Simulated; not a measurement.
# Pb2SeO6, r2SCAN: a self-consistent calculation at fixed positions

Program: an electronic-structure code (development build), plane waves with its own PAW datasets. The cell is a crystal's, with a point defect. It was generated, and needn't be a real material.

## Input

Lengths are in Å, energies in eV and positions fractional. Keys for the starting density, mixing and convergence are left out.

```yaml
crystal:
  lattice:
    - [4.595472, -0.055181, 0.009395]
    - [-0.065323, 5.474971, -0.068526]
    - [-1.814377, -0.057077, 6.257174]
  atoms:
    - { symbol: Pb, position: [0.643383, 0.251012, 0.289616] }
    - { symbol: Pb, position: [0.355279, 0.744632, 0.72641] }
    - { symbol: Se, position: [0.908379, 0.251881, 0.834849] }
    - { symbol: O, position: [0.741967, 0.733855, 0.146792] }
    - { symbol: O, position: [0.264243, 0.253145, 0.856914] }
    - { symbol: O, position: [0.203105, 0.543831, 0.323044] }
    - { symbol: O, position: [0.790798, 0.03649, 0.664185] }
    - { symbol: O, position: [0.813561, 0.480882, 0.671382] }
    - { symbol: O, position: [0.215405, 0.971621, 0.333676] }
kpoints:
  mp_grid: { grid: [4, 4, 3], shift: [0.5, 0.5, 0.0] }
magnetization:
  spin_polarized: false
scf:
  occupations: { method: gaussian, width: 0.2648 }
  lower_state_search: "off"
hamiltonian:
  pseudopotentials: { kind: paw }
  xc: r2scan
total_charge: 1
basis:
  ecutwfc: 500
```

## Result

- Free energy: -32720.9401 eV per cell, -3635.6600 eV per atom (its zero depends on the PAW datasets)
- Energy extrapolated to zero smearing: -32720.7901 eV per cell
- Valence electrons: 79
- k-points at the start of the run: 24
- Spin: not polarised

Electrons near each atom are the smooth valence density's integral over a sphere (radii in Å: Pb 1.40, Se 1.40, O 0.95). The spheres may overlap, only waves up to 11 Å⁻¹ are summed, and the values aren't ionic charges.

| Atom | Electrons |
|---|---|
| Pb 1 | 11.54 |
| Pb 2 | 11.56 |
| Se 3 | 17.78 |
| O 4 | 5.15 |
| O 5 | 5.82 |
| O 6 | 5.19 |
| O 7 | 5.86 |
| O 8 | 5.77 |
| O 9 | 5.19 |

Long-wave Fourier components of the smooth valence density, as its integral over the cell times exp(-iG·r), in electrons:

| h k l | d, Å | Re | Im |
|---|---|---|---|
| 0 0 1 | 6.259 | -1.35 | 12.3 |
| 0 1 0 | 5.473 | -1.25 | -13.2 |
| 1 0 0 | 4.415 | 3.75 | 6.77 |
| 1 0 -1 | 4.196 | 4.55 | -7.06 |
| 0 1 -1 | 4.172 | -4.60 | -5.59 |
| 0 1 1 | 4.070 | 2.85 | -5.94 |
| 1 -1 0 | 3.487 | -14.5 | 9.01 |
| 1 1 0 | 3.387 | 12.5 | -9.57 |
| 1 -1 -1 | 3.349 | 26.1 | 10.3 |
| 1 1 -1 | 3.311 | -24.0 | -9.99 |
| 1 0 1 | 3.213 | 2.60 | 10.4 |
| 0 0 2 | 3.130 | -31.1 | 10.6 |
| 1 0 -2 | 2.971 | -11.3 | -8.13 |
| 1 -1 1 | 2.814 | -10.4 | -0.24 |

This state isn't known to be the ground state.
